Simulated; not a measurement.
# Mo4Se8Os, a composed functional: a self-consistent calculation at fixed positions

Program: an electronic-structure code (development build), plane waves with its own PAW datasets. The cell is a known structure type with other elements put in, then strained and with its atoms displaced. It was generated, and needn't be a real material.

## Input

Lengths are in Å, energies in eV and positions fractional. Keys for the starting density, mixing and convergence are left out.

```yaml
crystal:
  lattice:
    - [7.374995, -0.048974, -0.039673]
    - [3.603152, 6.133095, -0.180216]
    - [3.599096, 1.861107, 5.838527]
  atoms:
    - { symbol: Mo, position: [0.4055, 0.386628, 0.395125] }
    - { symbol: Se, position: [0.643323, 0.643455, 0.624931] }
    - { symbol: Se, position: [0.63784, 0.63124, 0.113789] }
    - { symbol: Se, position: [0.104926, 0.636326, 0.639137] }
    - { symbol: Se, position: [0.644548, 0.096962, 0.631817] }
    - { symbol: Os, position: [0.998213, 0.999976, 0.994899] }
    - { symbol: Se, position: [0.134731, 0.156883, 0.600202] }
    - { symbol: Se, position: [0.608877, 0.152425, 0.146175] }
    - { symbol: Se, position: [0.150104, 0.596105, 0.141494] }
    - { symbol: Se, position: [0.130611, 0.12408, 0.140476] }
    - { symbol: Mo, position: [0.397724, 0.402901, 0.81641] }
    - { symbol: Mo, position: [0.827115, 0.383944, 0.401229] }
    - { symbol: Mo, position: [0.393167, 0.799896, 0.406333] }
kpoints:
  mp_grid: { grid: [3, 3, 3], shift: [0.0, 0.5, 0.5] }
magnetization:
  spin_polarized: false
scf:
  occupations: { method: methfessel_paxton, width: 0.0241 }
  lower_state_search: "off"
hamiltonian:
  pseudopotentials: { kind: paw }
  xc: { exchange: { rpw86: 0.6, pbe: 0.4 }, correlation: lyp }
basis:
  ecutwfc: 420
```

## Result

- Free energy: -75244.3944 eV per cell, -5788.0303 eV per atom (its zero depends on the PAW datasets)
- Energy extrapolated to zero smearing: -75244.3945 eV per cell
- Valence electrons: 200
- k-points at the start of the run: 14
- Spin: not polarised

Electrons near each atom are the smooth valence density's integral over a sphere (radii in Å: Mo 1.40, Se 1.40, Os 1.40). The spheres may overlap, only waves up to 11 Å⁻¹ are summed, and the values aren't ionic charges.

| Atom | Electrons |
|---|---|
| Mo 1 | 12.92 |
| Se 2 | 15.26 |
| Se 3 | 15.34 |
| Se 4 | 15.30 |
| Se 5 | 15.26 |
| Os 6 | 15.05 |
| Se 7 | 15.30 |
| Se 8 | 15.36 |
| Se 9 | 15.26 |
| Se 10 | 15.26 |
| Mo 11 | 12.69 |
| Mo 12 | 12.78 |
| Mo 13 | 12.81 |

Long-wave Fourier components of the smooth valence density, as its integral over the cell times exp(-iG·r), in electrons:

| h k l | d, Å | Re | Im |
|---|---|---|---|
| 1 0 0 | 5.979 | -8.52 | -9.45 |
| 0 1 0 | 5.910 | -11.9 | -12.2 |
| 0 0 1 | 5.905 | -13.3 | -12.2 |
| 1 1 1 | 5.831 | -5.42 | 7.29 |
| 1 1 0 | 5.219 | 16.6 | 1.10 |
| 1 0 1 | 5.213 | 13.6 | 0.61 |
| 0 1 1 | 4.928 | 10.7 | 1.32 |
| 0 1 -1 | 3.690 | 15.6 | -0.73 |
| 2 1 1 | 3.686 | 13.2 | 0.20 |
| 1 -1 0 | 3.616 | 14.5 | 3.88 |
| 1 0 -1 | 3.615 | 13.7 | -2.90 |
| 1 2 1 | 3.551 | 12.7 | -10.1 |
| 1 1 2 | 3.547 | 12.0 | -3.01 |
| 2 1 0 | 3.151 | 15.9 | -13.9 |

This state isn't known to be the ground state.
